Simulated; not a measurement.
# Sr2Ir4, a composed functional: a self-consistent calculation at fixed positions

Program: an electronic-structure code (development build), plane waves with its own PAW datasets. The cell matches entry 1523825 of the Crystallography Open Database, at 1.019 times its volume per atom.

## Input

Lengths are in Å, energies in eV and positions fractional. Keys for the starting density, mixing and convergence are left out.

```yaml
crystal:
  lattice:
    - [0.0, 3.94930523, 3.94930523]
    - [3.94930523, 0.0, 3.94930523]
    - [3.94930523, 3.94930523, 0.0]
  atoms:
    - { symbol: Sr, position: [0.0, 0.0, 0.0] }
    - { symbol: Sr, position: [0.25, 0.25, 0.25] }
    - { symbol: Ir, position: [0.625, 0.625, 0.625] }
    - { symbol: Ir, position: [0.125, 0.625, 0.625] }
    - { symbol: Ir, position: [0.625, 0.625, 0.125] }
    - { symbol: Ir, position: [0.625, 0.125, 0.625] }
kpoints:
  mp_grid: { grid: [4, 4, 4], shift: [0.0, 0.0, 0.0] }
magnetization:
  spin_polarized: false
scf:
  occupations: { method: fermi_dirac }
  lower_state_search: "off"
hamiltonian:
  pseudopotentials: { kind: paw }
  xc: { exchange: rpw86, correlation: pbe }
basis:
  ecutwfc: 420
```

## Result

- Free energy: -55214.3322 eV per cell, -9202.3887 eV per atom (its zero depends on the PAW datasets)
- Energy extrapolated to zero smearing: -55214.2315 eV per cell
- Valence electrons: 88
- k-points at the start of the run: 8
- Spin: not polarised

Electrons near each atom are the smooth valence density's integral over a sphere (radii in Å: Sr 1.40, Ir 1.40). The spheres may overlap, only waves up to 11 Å⁻¹ are summed, and the values aren't ionic charges.

| Atom | Electrons |
|---|---|
| Sr 1 | 8.17 |
| Sr 2 | 8.17 |
| Ir 3 | 15.86 |
| Ir 4 | 15.86 |
| Ir 5 | 15.86 |
| Ir 6 | 15.86 |

Long-wave Fourier components of the smooth valence density, as its integral over the cell times exp(-iG·r), in electrons:

| h k l | d, Å | Re | Im |
|---|---|---|---|
| 0 0 1 | 4.560 | -12.0 | 12.0 |
| 0 1 0 | 4.560 | -12.0 | 12.0 |
| 1 0 0 | 4.560 | -12.0 | 12.0 |
| 1 1 1 | 4.560 | -12.0 | -12.0 |
| 0 1 -1 | 2.793 | 8.24 | 0.00 |
| 1 0 -1 | 2.793 | 8.24 | 0.00 |
| 1 1 2 | 2.793 | 8.24 | 0.00 |
| 1 2 1 | 2.793 | 8.24 | 0.00 |
| 1 -1 0 | 2.793 | 8.24 | 0.00 |
| 2 1 1 | 2.793 | 8.24 | 0.00 |
| 0 1 2 | 2.381 | 14.0 | 14.0 |
| 0 2 1 | 2.381 | 14.0 | 14.0 |
| 1 0 2 | 2.381 | 14.0 | 14.0 |
| 1 1 -1 | 2.381 | 14.0 | -14.0 |

This state isn't known to be the ground state.
